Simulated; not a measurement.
# LaPd2Si2, revPBE with spin-orbit coupling: a self-consistent calculation at fixed positions

Program: an electronic-structure code (development build), plane waves with its own PAW datasets. The cell is strained, with displaced atoms. It was generated, and needn't be a real material.

## Input

Lengths are in Å, energies in eV and positions fractional. Keys for the starting density, mixing and convergence are left out.

```yaml
crystal:
  lattice:
    - [-0.010739, 4.454589, 0.01022]
    - [4.397601, -0.010739, 0.028855]
    - [2.160159, 2.21014, -5.031901]
  atoms:
    - { symbol: La, position: [0.920732, 0.968471, 0.052333] }
    - { symbol: Pd, position: [0.700343, 0.267822, 0.498796], spin: 1, spin_axis: [0.36581, 0.37427, -0.85212] }
    - { symbol: Pd, position: [0.219664, 0.732897, 0.485486], spin: 1, spin_axis: [0.36581, 0.37427, -0.85212] }
    - { symbol: Si, position: [0.33115, 0.316158, 0.226372] }
    - { symbol: Si, position: [0.649311, 0.528944, 0.757196] }
kpoints:
  mp_grid: { grid: [5, 5, 4], shift: [0.0, 0.0, 0.0] }
magnetization:
  noncollinear: true
  spin_orbit: true
scf:
  occupations: { method: fermi_dirac, width: 0.0427 }
hamiltonian:
  pseudopotentials: { kind: paw_fr }
  xc: revpbe
basis:
  ecutwfc: 420
```

## Result

- Free energy: -21502.4507 eV per cell, -4300.4901 eV per atom (its zero depends on the PAW datasets)
- Energy extrapolated to zero smearing: -21502.4417 eV per cell
- Valence electrons: 55
- k-points at the start of the run: 100
- Spin: spinor wavefunctions, with every site's spin moment under 0.01 μB

Electrons near each atom are the smooth valence density's integral over a sphere (radii in Å: La 1.40, Pd 1.40, Si 1.40). The spheres may overlap, only waves up to 11 Å⁻¹ are summed, and the values aren't ionic charges.

| Atom | Electrons |
|---|---|
| La 1 | 8.21 |
| Pd 2 | 17.46 |
| Pd 3 | 17.40 |
| Si 4 | 3.47 |
| Si 5 | 3.68 |

Long-wave Fourier components of the smooth valence density, as the integral over the cell of the density times exp(-iG·r), in electrons:

| h k l | d, Å | Re | Im |
|---|---|---|---|
| 0 0 1 | 5.051 | -23.0 | -3.89 |
| 1 0 0 | 4.083 | 1.48 | 2.34 |
| 1 0 1 | 4.069 | 2.88 | 0.78 |
| 0 1 0 | 4.051 | 0.05 | -0.31 |
| 0 1 1 | 4.013 | 7.80 | -2.02 |
| 1 -1 0 | 3.137 | -16.9 | -5.74 |
| 1 1 1 | 3.122 | -17.1 | -4.16 |
| 1 0 -1 | 2.692 | 5.43 | 2.83 |
| 0 1 -1 | 2.691 | 4.87 | 1.86 |
| 1 0 2 | 2.680 | 4.10 | -0.24 |
| 1 -1 1 | 2.672 | 23.6 | 5.95 |
| 1 1 0 | 2.671 | 22.7 | 7.11 |
| 1 -1 -1 | 2.658 | 22.3 | 6.23 |
| 0 1 2 | 2.657 | -0.56 | -1.29 |

This state isn't known to be the ground state.
